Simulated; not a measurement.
# F5ClCs2Cu, CAM-B3LYP: a self-consistent calculation at fixed positions

Program: an electronic-structure code (development build), plane waves with its own PAW datasets. The cell is a crystal's, with a point defect. It was generated, and needn't be a real material.

## Input

Lengths are in Å, energies in eV and positions fractional. Keys for the starting density, mixing and convergence are left out.

```yaml
crystal:
  lattice:
    - [-3.253641, 3.156935, 4.563927]
    - [3.162891, -3.173031, 4.511103]
    - [3.275054, 3.194444, -4.575316]
  atoms:
    - { symbol: F, position: [0.206524, 0.202174, 0.998983] }
    - { symbol: F, position: [0.820859, 0.81982, 0.014343] }
    - { symbol: F, position: [0.223058, 0.184194, 0.386646] }
    - { symbol: F, position: [0.216433, 0.792502, 0.004686] }
    - { symbol: Cl, position: [0.783956, 0.792952, 0.593982] }
    - { symbol: F, position: [0.794451, 0.189106, 0.978634] }
    - { symbol: Cs, position: [0.758667, 0.255502, 0.499426] }
    - { symbol: Cs, position: [0.254426, 0.733438, 0.508278] }
    - { symbol: Cu, position: [0.013139, 0.002315, 0.020052] }
kpoints:
  mp_grid: { grid: [2, 2, 3], shift: [0, 0, 0] }
magnetization:
  spin_polarized: false
scf:
  occupations: { method: fermi_dirac }
hamiltonian:
  pseudopotentials: { kind: paw }
  xc: cam_b3lyp
basis:
  ecutwfc: 420
```

## Result

The hybrid ran on the mesh above. Its free energy and density were then corrected to a 4×4×4 mesh, by adding the change that a BLYP run showed between the two meshes.

- Free energy: -23160.5087 eV per cell, -2573.3899 eV per atom (its zero depends on the PAW datasets)
- Valence electrons: 79
- k-points at the start of the run: 8
- Spin: not polarised

Electrons near each atom are the smooth valence density's integral over a sphere (radii in Å: F 0.96, Cl 1.28, Cs 1.40, Cu 1.40). The spheres may overlap, only waves up to 11 Å⁻¹ are summed, and the values aren't ionic charges.

| Atom | Electrons |
|---|---|
| F 1 | 6.67 |
| F 2 | 6.78 |
| F 3 | 6.80 |
| F 4 | 6.68 |
| Cl 5 | 6.44 |
| F 6 | 6.70 |
| Cs 7 | 6.69 |
| Cs 8 | 6.69 |
| Cu 9 | 21.43 |

Long-wave Fourier components of the smooth valence density, as its integral over the cell times exp(-iG·r), in electrons:

| h k l | d, Å | Re | Im |
|---|---|---|---|
| 1 0 -1 | 5.300 | 30.0 | 0.56 |
| 0 1 -1 | 5.212 | 28.8 | 2.80 |
| 0 1 0 | 5.201 | 29.0 | -1.04 |
| 1 0 0 | 5.195 | 27.0 | -2.98 |
| 1 1 -1 | 4.537 | 20.0 | 0.76 |
| 0 0 1 | 4.536 | 21.8 | -2.87 |
| 1 -1 0 | 4.506 | 18.9 | -0.80 |
| 1 1 -2 | 3.235 | 16.7 | 3.97 |
| 1 -1 -1 | 3.218 | 17.4 | 4.34 |
| 2 0 -1 | 3.216 | 12.1 | -0.13 |
| 1 1 0 | 3.182 | 16.0 | -1.16 |
| 0 2 -1 | 3.179 | 12.1 | 3.11 |
| 1 -1 1 | 3.176 | 13.9 | -4.28 |
| 1 0 -2 | 2.759 | 13.0 | 1.85 |

This state isn't known to be the ground state.
